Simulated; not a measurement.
# Tl3Y3Mg3, PBE: a self-consistent calculation at fixed positions

Program: an electronic-structure code (development build), plane waves with its own PAW datasets. The cell is strained, with displaced atoms. It was generated, and needn't be a real material.

## Input

Lengths are in Å, energies in eV and positions fractional. Keys for the starting density, mixing and convergence are left out.

```yaml
crystal:
  lattice:
    - [3.92088, 6.480959, 0.069511]
    - [-3.678663, 6.341114, 0.041597]
    - [0.017104, 0.039305, 4.60743]
  atoms:
    - { symbol: Tl, position: [0.338127, 0.325544, 0.494379] }
    - { symbol: Tl, position: [0.656435, 0.668413, 0.49354] }
    - { symbol: "Y", position: [0.56694, 0.431992, 0.99732] }
    - { symbol: "Y", position: [0.416746, 0.010189, 0.025056] }
    - { symbol: "Y", position: [0.00793, 0.577629, 0.000894] }
    - { symbol: Tl, position: [0.001669, 0.997292, 0.014168] }
    - { symbol: Mg, position: [0.239941, 0.756953, 0.502438] }
    - { symbol: Mg, position: [0.764551, 0.993699, 0.48527] }
    - { symbol: Mg, position: [0.011277, 0.240516, 0.505021] }
kpoints:
  mp_grid: { grid: [3, 3, 4], shift: [0.0, 0.5, 0.5] }
magnetization:
  spin_polarized: false
scf:
  occupations: { method: fermi_dirac }
  lower_state_search: "off"
hamiltonian:
  pseudopotentials: { kind: paw }
  xc: pbe
basis:
  ecutwfc: 420
```

## Result

- Free energy: -51652.8459 eV per cell, -5739.2051 eV per atom (its zero depends on the PAW datasets)
- Energy extrapolated to zero smearing: -51652.8072 eV per cell
- Valence electrons: 102
- k-points at the start of the run: 18
- Spin: not polarised

Electrons near each atom are the smooth valence density's integral over a sphere (radii in Å: Tl 1.40, Y 1.40, Mg 1.40). The spheres may overlap, only waves up to 11 Å⁻¹ are summed, and the values aren't ionic charges.

| Atom | Electrons |
|---|---|
| Tl 1 | 11.56 |
| Tl 2 | 11.51 |
| Y 3 | 8.80 |
| Y 4 | 8.82 |
| Y 5 | 8.79 |
| Tl 6 | 11.52 |
| Mg 7 | 9.00 |
| Mg 8 | 8.98 |
| Mg 9 | 8.99 |

Long-wave Fourier components of the smooth valence density, as the integral over the cell of the density times exp(-iG·r), in electrons:

| h k l | d, Å | Re | Im |
|---|---|---|---|
| 1 0 0 | 6.643 | 2.39 | -2.29 |
| 0 1 0 | 6.430 | 3.32 | 0.28 |
| 1 1 0 | 6.407 | 2.87 | 0.52 |
| 0 0 1 | 4.607 | -12.1 | -3.12 |
| 1 0 1 | 3.812 | 4.19 | 0.31 |
| 1 -1 0 | 3.798 | 13.1 | 3.00 |
| 2 1 0 | 3.784 | 10.3 | -1.81 |
| 1 1 1 | 3.771 | 4.35 | 1.48 |
| 1 0 -1 | 3.760 | 3.44 | -0.75 |
| 0 1 1 | 3.750 | 2.98 | -2.33 |
| 0 1 -1 | 3.740 | 2.58 | 2.18 |
| 1 1 -1 | 3.711 | 3.27 | 0.07 |
| 1 2 0 | 3.665 | 9.39 | 5.57 |
| 2 0 0 | 3.321 | 6.47 | -0.89 |

This state isn't known to be the ground state.
